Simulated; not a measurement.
# Cd2Zr4, r2SCAN: a self-consistent calculation at fixed positions

Program: an electronic-structure code (development build), plane waves with its own PAW datasets. The cell is a known structure type with other elements put in, at an estimated volume. It was generated, and needn't be a real material.

## Input

Lengths are in Å, energies in eV and positions fractional. Keys for the starting density, mixing and convergence are left out.

```yaml
crystal:
  lattice:
    - [-3.443857, 3.443857, 3.018297]
    - [3.443857, -3.443857, 3.018297]
    - [3.443857, 3.443857, -3.018297]
  atoms:
    - { symbol: Cd, position: [0.25, 0.25, 0.0] }
    - { symbol: Cd, position: [0.75, 0.75, 0.0] }
    - { symbol: Zr, position: [0.6728, 0.1728, 0.8456] }
    - { symbol: Zr, position: [0.1728, 0.3272, 0.5] }
    - { symbol: Zr, position: [0.3272, 0.8272, 0.1544] }
    - { symbol: Zr, position: [0.8272, 0.6728, 0.5] }
kpoints:
  mp_grid: { grid: [4, 4, 4], shift: [0.0, 0.0, 0.0] }
magnetization:
  spin_polarized: false
scf:
  occupations: { method: tetrahedron }
  lower_state_search: "off"
hamiltonian:
  pseudopotentials: { kind: paw }
  xc: r2scan
basis:
  ecutwfc: 500
```

## Result

- Free energy: -33315.4222 eV per cell, -5552.5704 eV per atom (its zero depends on the PAW datasets)
- Valence electrons: 88
- k-points at the start of the run: 13
- Spin: not polarised

Electrons near each atom are the smooth valence density's integral over a sphere (radii in Å: Cd 1.40, Zr 1.40). The spheres may overlap, only waves up to 11 Å⁻¹ are summed, and the values aren't ionic charges.

| Atom | Electrons |
|---|---|
| Cd 1 | 19.13 |
| Cd 2 | 19.13 |
| Zr 3 | 9.80 |
| Zr 4 | 9.80 |
| Zr 5 | 9.80 |
| Zr 6 | 9.80 |

Long-wave Fourier components of the smooth valence density, as its integral over the cell times exp(-iG·r), in electrons:

| h k l | d, Å | Re | Im |
|---|---|---|---|
| 0 0 1 | 4.870 | 26.2 | 0.00 |
| 1 -1 0 | 4.870 | 26.2 | 0.00 |
| 1 -1 1 | 3.444 | 13.9 | 0.00 |
| 1 -1 -1 | 3.444 | 13.9 | 0.00 |
| 1 1 -1 | 3.018 | -3.78 | 0.00 |
| 0 1 1 | 2.744 | 15.1 | 0.00 |
| 0 1 -2 | 2.744 | -15.1 | 0.00 |
| 1 0 1 | 2.744 | -15.1 | 0.00 |
| 1 0 -2 | 2.744 | 15.1 | 0.00 |
| 1 -2 0 | 2.744 | -15.1 | 0.00 |
| 1 -2 1 | 2.744 | 15.1 | 0.00 |
| 2 -1 0 | 2.744 | 15.1 | 0.00 |
| 2 -1 -1 | 2.744 | -15.1 | 0.00 |
| 0 2 -1 | 2.566 | -27.9 | 0.00 |

This state isn't known to be the ground state.
